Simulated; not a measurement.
# Ba2P2H4O4, PBE: a self-consistent calculation at fixed positions

Program: an electronic-structure code (development build), plane waves with its own PAW datasets. The cell is a known structure type with other elements put in, at an estimated volume. It was generated, and needn't be a real material.

## Input

Lengths are in Å, energies in eV and positions fractional. Keys for the starting density, mixing and convergence are left out.

```yaml
crystal:
  lattice:
    - [3.65784, 3.648887, 0.0]
    - [3.65784, -3.648887, 0.0]
    - [3.172309, 0.0, -6.445563]
  atoms:
    - { symbol: Ba, position: [0.64284, 0.35716, 0.75] }
    - { symbol: Ba, position: [0.35716, 0.64284, 0.25] }
    - { symbol: P, position: [0.17744, 0.82256, 0.75] }
    - { symbol: P, position: [0.82256, 0.17744, 0.25] }
    - { symbol: H, position: [0.947, 0.815, 0.888] }
    - { symbol: H, position: [0.185, 0.053, 0.612] }
    - { symbol: H, position: [0.053, 0.185, 0.112] }
    - { symbol: H, position: [0.815, 0.947, 0.388] }
    - { symbol: O, position: [0.39997, 0.83463, 0.83945] }
    - { symbol: O, position: [0.16537, 0.60003, 0.66055] }
    - { symbol: O, position: [0.60003, 0.16537, 0.16055] }
    - { symbol: O, position: [0.83463, 0.39997, 0.33945] }
kpoints:
  mp_grid: { grid: [4, 4, 3], shift: [0.0, 0.0, 0.5] }
magnetization:
  spin_polarized: false
scf:
  occupations: { method: fermi_dirac }
  lower_state_search: "off"
hamiltonian:
  pseudopotentials: { kind: paw }
  xc: pbe
basis:
  ecutwfc: 420
```

## Result

- Free energy: -15746.9501 eV per cell, -1312.2458 eV per atom (its zero depends on the PAW datasets)
- Energy extrapolated to zero smearing: -15746.8596 eV per cell
- Valence electrons: 58
- k-points at the start of the run: 17
- Spin: not polarised

Electrons near each atom are the smooth valence density's integral over a sphere (radii in Å: Ba 1.40, P 1.39, H 0.66, O 0.95). The spheres may overlap, only waves up to 11 Å⁻¹ are summed, and the values aren't ionic charges.

| Atom | Electrons |
|---|---|
| Ba 1 | 7.39 |
| Ba 2 | 7.39 |
| P 3 | 8.43 |
| P 4 | 8.43 |
| H 5 | 0.89 |
| H 6 | 0.89 |
| H 7 | 0.89 |
| H 8 | 0.89 |
| O 9 | 5.92 |
| O 10 | 5.92 |
| O 11 | 5.92 |
| O 12 | 5.92 |

Long-wave Fourier components of the smooth valence density, as its integral over the cell times exp(-iG·r), in electrons:

| h k l | d, Å | Re | Im |
|---|---|---|---|
| 0 1 0 | 4.880 | -5.96 | 0.00 |
| 1 0 0 | 4.880 | -5.96 | 0.00 |
| 0 1 1 | 4.705 | -3.19 | 0.00 |
| 1 0 1 | 4.705 | 3.19 | 0.00 |
| 1 -1 0 | 3.649 | -21.1 | 0.00 |
| 0 1 -1 | 3.392 | 15.5 | 0.00 |
| 1 0 -1 | 3.392 | -15.5 | 0.00 |
| 1 1 0 | 3.282 | 14.0 | 0.00 |
| 0 0 2 | 3.223 | -19.2 | 0.00 |
| 0 1 2 | 3.219 | 0.48 | 0.00 |
| 1 0 2 | 3.219 | 0.48 | 0.00 |
| 1 -1 1 | 3.175 | 5.52 | 0.00 |
| 1 -1 -1 | 3.175 | -5.52 | 0.00 |
| 1 1 2 | 3.077 | 2.33 | 0.00 |

This state isn't known to be the ground state.
